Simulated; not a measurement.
# Sn3Au3Mg3Te2Li2K2, PBEsol: a self-consistent calculation at fixed positions

Program: an electronic-structure code (development build), plane waves with its own PAW datasets. The cell is a stack of two films. It was generated, and needn't be a real material.

## Input

Lengths are in Å, energies in eV and positions fractional. Keys for the starting density, mixing and convergence are left out.

```yaml
crystal:
  lattice:
    - [7.051159, 0.054349, -0.081747]
    - [-0.036054, -4.79815, -0.014652]
    - [-0.139165, 0.0376, 12.169735]
  atoms:
    - { symbol: Sn, position: [0.406472, 0.175258, 0.077595] }
    - { symbol: Sn, position: [0.88929, 0.676022, 0.250846] }
    - { symbol: Sn, position: [0.383007, 0.190359, 0.410151] }
    - { symbol: Au, position: [0.638179, 0.69103, 0.09738] }
    - { symbol: Au, position: [0.136435, 0.152191, 0.245319] }
    - { symbol: Au, position: [0.611826, 0.674456, 0.415306] }
    - { symbol: Mg, position: [0.894373, 0.174408, 0.07337] }
    - { symbol: Mg, position: [0.395705, 0.652418, 0.244319] }
    - { symbol: Mg, position: [0.896866, 0.133686, 0.418558] }
    - { symbol: Te, position: [0.924889, 0.919399, 0.871622] }
    - { symbol: Te, position: [0.510935, 0.412529, 0.645095] }
    - { symbol: Li, position: [0.71953, 0.874932, 0.666147] }
    - { symbol: Li, position: [0.723542, 0.40155, 0.865747] }
    - { symbol: K, position: [0.387877, 0.915616, 0.879926] }
    - { symbol: K, position: [0.043232, 0.401719, 0.656382] }
kpoints:
  mp_grid: { grid: [3, 4, 2], shift: [0.5, 0.0, 0.0] }
magnetization:
  spin_polarized: false
scf:
  occupations: { method: cold, width: 0.0346 }
  lower_state_search: "off"
hamiltonian:
  pseudopotentials: { kind: paw }
  xc: pbesol
basis:
  ecutwfc: 420
```

## Result

- Free energy: -79852.7575 eV per cell, -5323.5172 eV per atom (its zero depends on the PAW datasets)
- Energy extrapolated to zero smearing: -79852.7576 eV per cell
- Valence electrons: 185
- k-points at the start of the run: 14
- Spin: not polarised

Electrons near each atom are the smooth valence density's integral over a sphere (radii in Å: Sn 1.40, Au 1.40, Mg 1.40, Te 1.40, Li 1.40, K 1.40). The spheres may overlap, only waves up to 11 Å⁻¹ are summed, and the values aren't ionic charges.

| Atom | Electrons |
|---|---|
| Sn 1 | 12.26 |
| Sn 2 | 12.30 |
| Sn 3 | 12.21 |
| Au 4 | 17.95 |
| Au 5 | 17.97 |
| Au 6 | 17.84 |
| Mg 7 | 8.88 |
| Mg 8 | 9.08 |
| Mg 9 | 8.80 |
| Te 10 | 14.20 |
| Te 11 | 14.13 |
| Li 12 | 2.59 |
| Li 13 | 2.58 |
| K 14 | 7.93 |
| K 15 | 7.84 |

Long-wave Fourier components of the smooth valence density, as its integral over the cell times exp(-iG·r), in electrons:

| h k l | d, Å | Re | Im |
|---|---|---|---|
| 0 0 1 | 12.167 | 3.95 | -43.1 |
| 1 0 0 | 7.049 | -16.9 | 15.1 |
| 1 0 -1 | 6.162 | 14.1 | 1.67 |
| 0 0 2 | 6.084 | -9.90 | 0.11 |
| 1 0 1 | 6.039 | 5.60 | 5.14 |
| 0 1 0 | 4.798 | 5.33 | -1.99 |
| 1 0 -2 | 4.659 | -22.0 | 4.12 |
| 1 0 2 | 4.554 | -21.5 | 28.1 |
| 0 1 -1 | 4.473 | 16.1 | 11.8 |
| 0 1 1 | 4.454 | 24.3 | 7.13 |
| 0 0 3 | 4.056 | 2.76 | -12.2 |
| 1 -1 0 | 3.995 | 58.2 | 2.57 |
| 1 1 0 | 3.938 | -9.06 | -27.3 |
| 1 -1 -1 | 3.804 | -9.85 | 20.3 |

This state isn't known to be the ground state.
